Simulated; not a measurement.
# Ga2Zn, HSE06: a self-consistent calculation at fixed positions

Program: an electronic-structure code (development build), plane waves with its own PAW datasets. The cell is a known structure type with other elements put in, then strained and with its atoms displaced. It was generated, and needn't be a real material.

## Input

Lengths are in Å, energies in eV and positions fractional. Keys for the starting density, mixing and convergence are left out.

```yaml
crystal:
  lattice:
    - [1.969653, 3.375926, -0.001807]
    - [-2.024861, 3.407801, 0.047049]
    - [-0.047309, 0.025293, 3.700903]
  atoms:
    - { symbol: Ga, position: [0.304422, 0.336269, 0.477885] }
    - { symbol: Ga, position: [0.636264, 0.705783, 0.494827] }
    - { symbol: Zn, position: [1.5e-05, 0.001692, 0.992187] }
kpoints:
  mp_grid: { grid: [3, 3, 3], shift: [0, 0, 0] }
magnetization:
  spin_polarized: false
scf:
  occupations: { method: fermi_dirac }
hamiltonian:
  pseudopotentials: { kind: paw }
  xc: hse06
basis:
  ecutwfc: 420
```

## Result

The hybrid ran on the mesh above. Its free energy and density were then corrected to a 5×5×5 mesh, by adding the change that a PBE run showed between the two meshes.

- Free energy: -10884.6098 eV per cell, -3628.2033 eV per atom (its zero depends on the PAW datasets)
- Valence electrons: 38
- k-points at the start of the run: 14
- Spin: not polarised

Electrons near each atom are the smooth valence density's integral over a sphere (radii in Å: Ga 1.40, Zn 1.40). The spheres may overlap, only waves up to 11 Å⁻¹ are summed, and the values aren't ionic charges.

| Atom | Electrons |
|---|---|
| Ga 1 | 12.45 |
| Ga 2 | 12.45 |
| Zn 3 | 11.06 |

Long-wave Fourier components of the smooth valence density, as its integral over the cell times exp(-iG·r), in electrons:

| h k l | d, Å | Re | Im |
|---|---|---|---|
| 0 0 1 | 3.700 | -10.8 | -1.27 |
| 0 1 0 | 3.465 | 1.35 | 0.93 |
| 1 0 0 | 3.417 | -0.62 | -1.82 |
| 1 1 0 | 3.391 | -2.48 | -0.72 |
| 0 1 1 | 2.566 | 13.5 | 0.03 |
| 1 0 -1 | 2.529 | 16.6 | 0.53 |
| 1 1 1 | 2.517 | 17.9 | 1.74 |
| 0 1 -1 | 2.494 | 14.6 | -2.01 |
| 1 0 1 | 2.492 | 14.7 | 2.36 |
| 1 1 -1 | 2.484 | 16.4 | -0.73 |
| 1 -1 0 | 1.997 | 19.3 | 4.30 |
| 1 2 0 | 1.981 | 19.6 | -1.17 |
| 2 1 0 | 1.954 | 19.3 | 3.12 |
| 0 0 2 | 1.850 | 18.9 | 2.83 |

This state isn't known to be the ground state.
